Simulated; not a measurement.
# PbNCa3, a composed functional: a self-consistent calculation at fixed positions

Program: an electronic-structure code (development build), plane waves with its own PAW datasets. The cell matches entry 1527233 of the Crystallography Open Database, at 1.023 times its volume per atom.

## Input

Lengths are in Å, energies in eV and positions fractional. Keys for the starting density, mixing and convergence are left out.

```yaml
crystal:
  lattice:
    - [4.99204375, 0.0, 0.0]
    - [0.0, 4.99204375, 0.0]
    - [0.0, 0.0, 4.99204375]
  atoms:
    - { symbol: Pb, position: [0.5, 0.5, 0.5] }
    - { symbol: "N", position: [0.0, 0.0, 0.0] }
    - { symbol: Ca, position: [0.0, 0.5, 0.5] }
    - { symbol: Ca, position: [0.5, 0.0, 0.5] }
    - { symbol: Ca, position: [0.5, 0.5, 0.0] }
kpoints:
  mp_grid: { grid: [4, 4, 4], shift: [0.5, 0.5, 0.5] }
magnetization:
  spin_polarized: false
scf:
  occupations: { method: cold, width: 0.0673 }
  lower_state_search: "off"
hamiltonian:
  pseudopotentials: { kind: paw }
  xc: { exchange: { rpw86: 0.34, b88: 0.66 }, correlation: lda }
basis:
  ecutwfc: 420
```

## Result

- Free energy: -17987.7535 eV per cell, -3597.5507 eV per atom (its zero depends on the PAW datasets)
- Energy extrapolated to zero smearing: -17987.7523 eV per cell
- Valence electrons: 49
- k-points at the start of the run: 4
- Spin: not polarised

Electrons near each atom are the smooth valence density's integral over a sphere (radii in Å: Pb 1.40, N 1.02, Ca 1.40). The spheres may overlap, only waves up to 11 Å⁻¹ are summed, and the values aren't ionic charges.

| Atom | Electrons |
|---|---|
| Pb 1 | 13.03 |
| N 2 | 4.32 |
| Ca 3 | 8.83 |
| Ca 4 | 8.83 |
| Ca 5 | 8.83 |

Long-wave Fourier components of the smooth valence density, as its integral over the cell times exp(-iG·r), in electrons:

| h k l | d, Å | Re | Im |
|---|---|---|---|
| 0 0 1 | 4.992 | -14.3 | 0.00 |
| 0 1 0 | 4.992 | -14.3 | 0.00 |
| 1 0 0 | 4.992 | -14.3 | 0.00 |
| 0 1 1 | 3.530 | 6.57 | 0.00 |
| 0 1 -1 | 3.530 | 6.57 | 0.00 |
| 1 0 1 | 3.530 | 6.57 | 0.00 |
| 1 0 -1 | 3.530 | 6.57 | 0.00 |
| 1 1 0 | 3.530 | 6.57 | 0.00 |
| 1 -1 0 | 3.530 | 6.57 | 0.00 |
| 1 1 1 | 2.882 | 12.5 | 0.00 |
| 1 1 -1 | 2.882 | 12.5 | 0.00 |
| 1 -1 1 | 2.882 | 12.5 | 0.00 |
| 1 -1 -1 | 2.882 | 12.5 | 0.00 |
| 0 0 2 | 2.496 | 22.9 | 0.00 |

This state isn't known to be the ground state.
